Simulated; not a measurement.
# Ir3Nb, r2SCAN: a self-consistent calculation at fixed positions

Program: an electronic-structure code (development build), plane waves with its own PAW datasets. The cell is a known structure type with other elements put in, then strained and with its atoms displaced. It was generated, and needn't be a real material.

## Input

Lengths are in Å, energies in eV and positions fractional. Keys for the starting density, mixing and convergence are left out.

```yaml
crystal:
  lattice:
    - [3.736763, -0.086593, 0.070938]
    - [-0.086593, 3.907365, 0.011751]
    - [0.070938, 0.011751, 3.785601]
  atoms:
    - { symbol: Ir, position: [0.967594, 0.396121, 0.484693] }
    - { symbol: Ir, position: [0.450367, 0.963866, 0.593844] }
    - { symbol: Ir, position: [0.521033, 0.423302, 0.028115] }
    - { symbol: Nb, position: [0.992588, 0.992914, 0.017237] }
kpoints:
  mp_grid: { grid: [5, 5, 5], shift: [0.5, 0.0, 0.0] }
magnetization:
  spin_polarized: false
scf:
  occupations: { method: gaussian, width: 0.186 }
  lower_state_search: "off"
hamiltonian:
  pseudopotentials: { kind: paw }
  xc: r2scan
basis:
  ecutwfc: 500
```

## Result

- Free energy: -40409.4154 eV per cell, -10102.3539 eV per atom (its zero depends on the PAW datasets)
- Energy extrapolated to zero smearing: -40409.3976 eV per cell
- Valence electrons: 64
- k-points at the start of the run: 63
- Spin: not polarised

Electrons near each atom are the smooth valence density's integral over a sphere (radii in Å: Ir 1.40, Nb 1.40). The spheres may overlap, only waves up to 11 Å⁻¹ are summed, and the values aren't ionic charges.

| Atom | Electrons |
|---|---|
| Ir 1 | 16.68 |
| Ir 2 | 16.68 |
| Ir 3 | 16.65 |
| Nb 4 | 12.25 |

Long-wave Fourier components of the smooth valence density, as the integral over the cell of the density times exp(-iG·r), in electrons:

| h k l | d, Å | Re | Im |
|---|---|---|---|
| 0 1 0 | 3.904 | 0.03 | -10.1 |
| 0 0 1 | 3.784 | -1.70 | 2.53 |
| 1 0 0 | 3.732 | -3.11 | 0.71 |
| 1 -1 0 | 2.761 | -3.71 | -2.04 |
| 0 1 1 | 2.727 | -4.38 | 6.27 |
| 1 0 1 | 2.709 | -2.49 | -2.76 |
| 0 1 -1 | 2.707 | 0.39 | -6.45 |
| 1 1 0 | 2.638 | 0.85 | -7.60 |
| 1 0 -1 | 2.608 | -6.12 | 6.34 |
| 1 -1 1 | 2.255 | 22.1 | -11.2 |
| 1 -1 -1 | 2.207 | 21.4 | -1.63 |
| 1 1 1 | 2.197 | 21.5 | 6.17 |
| 1 1 -1 | 2.133 | 16.9 | 14.1 |
| 0 2 0 | 1.952 | 12.9 | 12.3 |

This state isn't known to be the ground state.
